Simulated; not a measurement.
# C8Sc5Ir2, r2SCAN: a self-consistent calculation at fixed positions

Program: an electronic-structure code (development build), plane waves with its own PAW datasets. The cell is a crystal's, with a point defect. It was generated, and needn't be a real material.

## Input

Lengths are in Å, energies in eV and positions fractional. Keys for the starting density, mixing and convergence are left out.

```yaml
crystal:
  lattice:
    - [5.65643, 0.197873, -0.055281]
    - [2.611935, -6.2871, -0.145694]
    - [1.55059, -0.051772, -5.449378]
  atoms:
    - { symbol: C, position: [0.270426, 0.273028, 0.894925] }
    - { symbol: C, position: [0.436208, 0.260202, 0.082516] }
    - { symbol: C, position: [0.704264, 0.74484, 0.111317] }
    - { symbol: C, position: [0.567285, 0.755094, 0.898668] }
    - { symbol: C, position: [0.041403, 0.720397, 0.402174] }
    - { symbol: C, position: [0.225132, 0.746987, 0.552805] }
    - { symbol: C, position: [0.943332, 0.264132, 0.563605] }
    - { symbol: C, position: [0.77532, 0.292666, 0.401434] }
    - { symbol: Sc, position: [0.189273, 0.626615, 0.984906] }
    - { symbol: Sc, position: [0.302583, 0.410441, 0.500586] }
    - { symbol: Sc, position: [0.712564, 0.613035, 0.475211] }
    - { symbol: Sc, position: [0.758498, 0.988759, 0.747665] }
    - { symbol: Sc, position: [0.228094, 0.966571, 0.260421] }
    - { symbol: Ir, position: [0.246684, 0.02764, 0.744897] }
    - { symbol: Ir, position: [0.729521, 0.007346, 0.266779] }
kpoints:
  mp_grid: { grid: [4, 3, 4], shift: [0.0, 0.0, 0.0] }
magnetization:
  spin_polarized: false
scf:
  occupations: { method: cold, width: 0.0338 }
  lower_state_search: "off"
hamiltonian:
  pseudopotentials: { kind: paw }
  xc: r2scan
basis:
  ecutwfc: 500
```

## Result

- Free energy: -36614.7478 eV per cell, -2440.9832 eV per atom (its zero depends on the PAW datasets)
- Energy extrapolated to zero smearing: -36614.7477 eV per cell
- Valence electrons: 121
- k-points at the start of the run: 26
- Spin: not polarised

Electrons near each atom are the smooth valence density's integral over a sphere (radii in Å: C 1.06, Sc 1.40, Ir 1.40). The spheres may overlap, only waves up to 11 Å⁻¹ are summed, and the values aren't ionic charges.

| Atom | Electrons |
|---|---|
| C 1 | 3.90 |
| C 2 | 3.72 |
| C 3 | 3.88 |
| C 4 | 3.80 |
| C 5 | 4.02 |
| C 6 | 3.99 |
| C 7 | 3.97 |
| C 8 | 3.98 |
| Sc 9 | 9.61 |
| Sc 10 | 9.81 |
| Sc 11 | 10.01 |
| Sc 12 | 9.76 |
| Sc 13 | 9.92 |
| Ir 14 | 16.13 |
| Ir 15 | 16.09 |

Long-wave Fourier components of the smooth valence density, as its integral over the cell times exp(-iG·r), in electrons:

| h k l | d, Å | Re | Im |
|---|---|---|---|
| 0 1 0 | 6.371 | 23.7 | 7.36 |
| 0 0 1 | 5.431 | -12.5 | -1.75 |
| 1 0 0 | 5.126 | -1.53 | -7.62 |
| 1 1 0 | 4.850 | -4.33 | 8.40 |
| 1 0 1 | 4.314 | 12.0 | -7.00 |
| 1 1 1 | 4.228 | 8.32 | 3.22 |
| 0 1 1 | 4.214 | 9.42 | 5.31 |
| 0 1 -1 | 4.056 | 1.87 | 3.09 |
| 1 -1 0 | 3.474 | 5.10 | 3.06 |
| 1 0 -1 | 3.330 | -16.7 | -7.85 |
| 1 2 0 | 3.224 | 3.35 | -3.69 |
| 1 1 -1 | 3.213 | -12.6 | 8.70 |
| 0 2 0 | 3.186 | 17.7 | -6.17 |
| 1 -1 1 | 3.150 | -2.49 | 6.97 |

This state isn't known to be the ground state.
